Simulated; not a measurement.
# AuKSn, RPBE: a self-consistent calculation at fixed positions

Program: an electronic-structure code (development build), plane waves with its own PAW datasets. The cell is a known structure type with other elements put in, at an estimated volume, with no exact symmetry. It was generated, and needn't be a real material.

## Input

Lengths are in Å, energies in eV and positions fractional. Keys for the starting density, mixing and convergence are left out.

```yaml
crystal:
  lattice:
    - [-0.03670125, 3.4886812, 3.4637041]
    - [3.48036622, -0.05094863, 3.47795148]
    - [3.58873124, 3.6112926, -0.15931265]
  atoms:
    - { symbol: Au, position: [0.230648, 0.251684, 0.328397] }
    - { symbol: K, position: [0.497507, 0.505494, 0.501869] }
    - { symbol: Sn, position: [0.038522, 0.040294, 0.971249] }
kpoints:
  mp_grid: { grid: [5, 5, 4], shift: [0.0, 0.5, 0.0] }
magnetization:
  spin_polarized: false
scf:
  occupations: { method: fermi_dirac, width: 0.0142 }
  lower_state_search: "off"
hamiltonian:
  pseudopotentials: { kind: paw }
  xc: rpbe
basis:
  ecutwfc: 420
```

## Result

- Free energy: -20738.0002 eV per cell, -6912.6667 eV per atom (its zero depends on the PAW datasets)
- Energy extrapolated to zero smearing: -20737.9988 eV per cell
- Valence electrons: 42
- k-points at the start of the run: 51
- Spin: not polarised

Electrons near each atom are the smooth valence density's integral over a sphere (radii in Å: Au 1.40, K 1.40, Sn 1.40). The spheres may overlap, only waves up to 11 Å⁻¹ are summed, and the values aren't ionic charges.

| Atom | Electrons |
|---|---|
| Au 1 | 17.83 |
| K 2 | 7.97 |
| Sn 3 | 12.11 |

Long-wave Fourier components of the smooth valence density, as its integral over the cell times exp(-iG·r), in electrons:

| h k l | d, Å | Re | Im |
|---|---|---|---|
| 0 0 1 | 4.260 | -3.36 | -11.2 |
| 0 1 0 | 4.091 | 3.32 | -16.9 |
| 1 0 0 | 4.070 | 5.24 | -16.9 |
| 1 1 1 | 4.013 | 8.65 | 10.5 |
| 1 0 1 | 3.572 | 2.54 | 4.31 |
| 0 1 1 | 3.550 | 3.28 | 5.50 |
| 1 1 0 | 3.545 | 0.61 | -5.98 |
| 0 1 -1 | 2.579 | 19.6 | 1.66 |
| 1 0 -1 | 2.561 | 18.8 | 3.04 |
| 1 1 2 | 2.542 | 17.4 | -8.71 |
| 1 -1 0 | 2.495 | 20.6 | 1.56 |
| 1 2 1 | 2.460 | 18.5 | -7.52 |
| 2 1 1 | 2.458 | 19.0 | -6.05 |
| 1 0 2 | 2.200 | 8.56 | 5.99 |

This state isn't known to be the ground state.
